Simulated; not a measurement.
# Ag3Tb3Si3, r2SCAN: a self-consistent calculation at fixed positions

Program: an electronic-structure code (development build), plane waves with its own PAW datasets. The cell is a known structure type with other elements put in, at an estimated volume. It was generated, and needn't be a real material.

## Input

Lengths are in Å, energies in eV and positions fractional. Keys for the starting density, mixing and convergence are left out.

```yaml
crystal:
  lattice:
    - [7.05082177, 0.0, 0.0]
    - [-3.52541089, 6.10619187, 0.0]
    - [0.0, 0.0, 4.08084644]
  atoms:
    - { symbol: Ag, position: [0.0, 0.0, 0.0], spin: 0.0 }
    - { symbol: Tb, position: [0.5867, 0.0, 0.0], spin: 6.0 }
    - { symbol: Tb, position: [0.4133, 0.4133, 0.0], spin: 6.0 }
    - { symbol: Tb, position: [0.0, 0.5867, 0.0], spin: 6.0 }
    - { symbol: Si, position: [0.2467, 0.0, 0.5], spin: 0.0 }
    - { symbol: Si, position: [0.7533, 0.7533, 0.5], spin: 0.0 }
    - { symbol: Si, position: [0.0, 0.2467, 0.5], spin: 0.0 }
    - { symbol: Ag, position: [0.3333, 0.6667, 0.5], spin: 0.0 }
    - { symbol: Ag, position: [0.6667, 0.3333, 0.5], spin: 0.0 }
kpoints:
  mp_grid: { grid: [3, 3, 5], shift: [0.0, 0.0, 0.5] }
magnetization:
  spin_polarized: true
scf:
  occupations: { method: fermi_dirac }
hamiltonian:
  pseudopotentials: { kind: paw }
  xc: r2scan
basis:
  ecutwfc: 500
```

## Result

- Free energy: -54602.6095 eV per cell, -6066.9566 eV per atom (its zero depends on the PAW datasets)
- Energy extrapolated to zero smearing: -54602.5143 eV per cell
- Valence electrons: 126
- k-points at the start of the run: 23 (the crystal's symmetry wasn't imposed)
- Spin: collinear
- Total spin moment of the cell: about 18.3 μB

Electrons near each atom are the smooth valence density's integral over a sphere (radii in Å: Ag 1.40, Tb 1.40, Si 1.40). The spheres may overlap, only waves up to 11 Å⁻¹ are summed, and the values aren't ionic charges. The spin moments are the program's own, from other spheres that don't overlap.

| Atom | Electrons | Spin moment, μB |
|---|---|---|
| Ag 1 | 18.36 | -0.02 |
| Tb 2 | 16.78 | 6.00 |
| Tb 3 | 16.78 | 6.00 |
| Tb 4 | 16.78 | 6.00 |
| Si 5 | 3.26 | -0.04 |
| Si 6 | 3.26 | -0.04 |
| Si 7 | 3.26 | -0.04 |
| Ag 8 | 18.38 | 0.01 |
| Ag 9 | 18.38 | 0.01 |

Long-wave Fourier components of the smooth valence density, as its integral over the cell times exp(-iG·r), in electrons:

| h k l | d, Å | Re | Im |
|---|---|---|---|
| 0 1 0 | 6.106 | -8.58 | 0.00 |
| 1 -1 0 | 6.106 | -8.59 | 0.00 |
| 1 0 0 | 6.106 | -8.58 | 0.00 |
| 0 0 1 | 4.081 | 20.9 | 0.00 |
| 1 -2 0 | 3.525 | 24.4 | 21.6 |
| 1 1 0 | 3.525 | 24.4 | 21.6 |
| 2 -1 0 | 3.525 | 24.4 | -21.6 |
| 0 1 1 | 3.393 | 17.0 | 0.00 |
| 0 1 -1 | 3.393 | 17.0 | 0.00 |
| 1 -1 1 | 3.393 | 17.0 | 0.00 |
| 1 -1 -1 | 3.393 | 17.0 | 0.00 |
| 1 0 1 | 3.393 | 17.0 | 0.00 |
| 1 0 -1 | 3.393 | 17.0 | 0.00 |
| 0 2 0 | 3.053 | 21.1 | 0.00 |

This state isn't known to be the ground state. An open f shell has many self-consistent states, and a run often ends in a higher one.
